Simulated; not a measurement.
# Er2CoO5, PBE: a self-consistent calculation at fixed positions

Program: an electronic-structure code (development build), plane waves with its own PAW datasets. The cell is a crystal's, with a point defect. It was generated, and needn't be a real material.

## Input

Lengths are in Å, energies in eV and positions fractional. Keys for the starting density, mixing and convergence are left out.

```yaml
crystal:
  lattice:
    - [-0.062037, 5.868501, 0.046128]
    - [3.912551, -0.040147, -0.023483]
    - [1.96117, 2.868525, -5.764981]
  atoms:
    - { symbol: Er, position: [0.699024, 0.195326, 0.593985] }
    - { symbol: Er, position: [0.292374, 0.791449, 0.417554] }
    - { symbol: Co, position: [0.502549, 0.501898, 0.998963] }
    - { symbol: O, position: [0.508603, 0.008243, 0.98935] }
    - { symbol: O, position: [0.104094, 0.345777, 0.310497] }
    - { symbol: O, position: [0.586158, 0.345558, 0.307134] }
    - { symbol: O, position: [0.894723, 0.652603, 0.696426] }
    - { symbol: O, position: [0.403794, 0.661625, 0.694055] }
kpoints:
  mp_grid: { grid: [4, 5, 3], shift: [0.5, 0.0, 0.0] }
magnetization:
  spin_polarized: false
scf:
  occupations: { method: fermi_dirac, width: 0.1356 }
  lower_state_search: "off"
hamiltonian:
  pseudopotentials: { kind: paw }
  xc: pbe
basis:
  ecutwfc: 420
```

## Result

- Free energy: -32138.2047 eV per cell, -4017.2756 eV per atom (its zero depends on the PAW datasets)
- Energy extrapolated to zero smearing: -32137.2682 eV per cell
- Valence electrons: 91
- k-points at the start of the run: 30
- Spin: not polarised

Electrons near each atom are the smooth valence density's integral over a sphere (radii in Å: Er 1.40, Co 1.39, O 0.95). The spheres may overlap, only waves up to 11 Å⁻¹ are summed, and the values aren't ionic charges.

| Atom | Electrons |
|---|---|
| Er 1 | 19.97 |
| Er 2 | 19.98 |
| Co 3 | 16.45 |
| O 4 | 5.60 |
| O 5 | 5.50 |
| O 6 | 5.52 |
| O 7 | 5.51 |
| O 8 | 5.54 |

Long-wave Fourier components of the smooth valence density, as its integral over the cell times exp(-iG·r), in electrons:

| h k l | d, Å | Re | Im |
|---|---|---|---|
| 0 0 1 | 5.776 | -19.2 | 1.75 |
| 1 0 0 | 5.264 | -31.7 | -0.01 |
| 1 0 1 | 5.198 | -30.4 | 0.57 |
| 0 1 1 | 3.719 | -12.2 | 0.45 |
| 0 1 0 | 3.692 | -10.1 | 0.40 |
| 1 -1 0 | 3.286 | -21.9 | 0.41 |
| 1 0 -1 | 3.242 | 6.10 | 2.31 |
| 1 1 1 | 3.224 | -21.0 | -1.07 |
| 1 0 2 | 3.196 | 5.44 | -1.20 |
| 2 0 1 | 2.933 | 27.6 | -0.39 |
| 0 0 2 | 2.888 | 15.9 | 0.17 |
| 1 -1 -1 | 2.880 | 31.7 | 1.00 |
| 1 -1 1 | 2.833 | 31.1 | -2.04 |
| 1 1 2 | 2.817 | 31.5 | -0.69 |

This state isn't known to be the ground state.
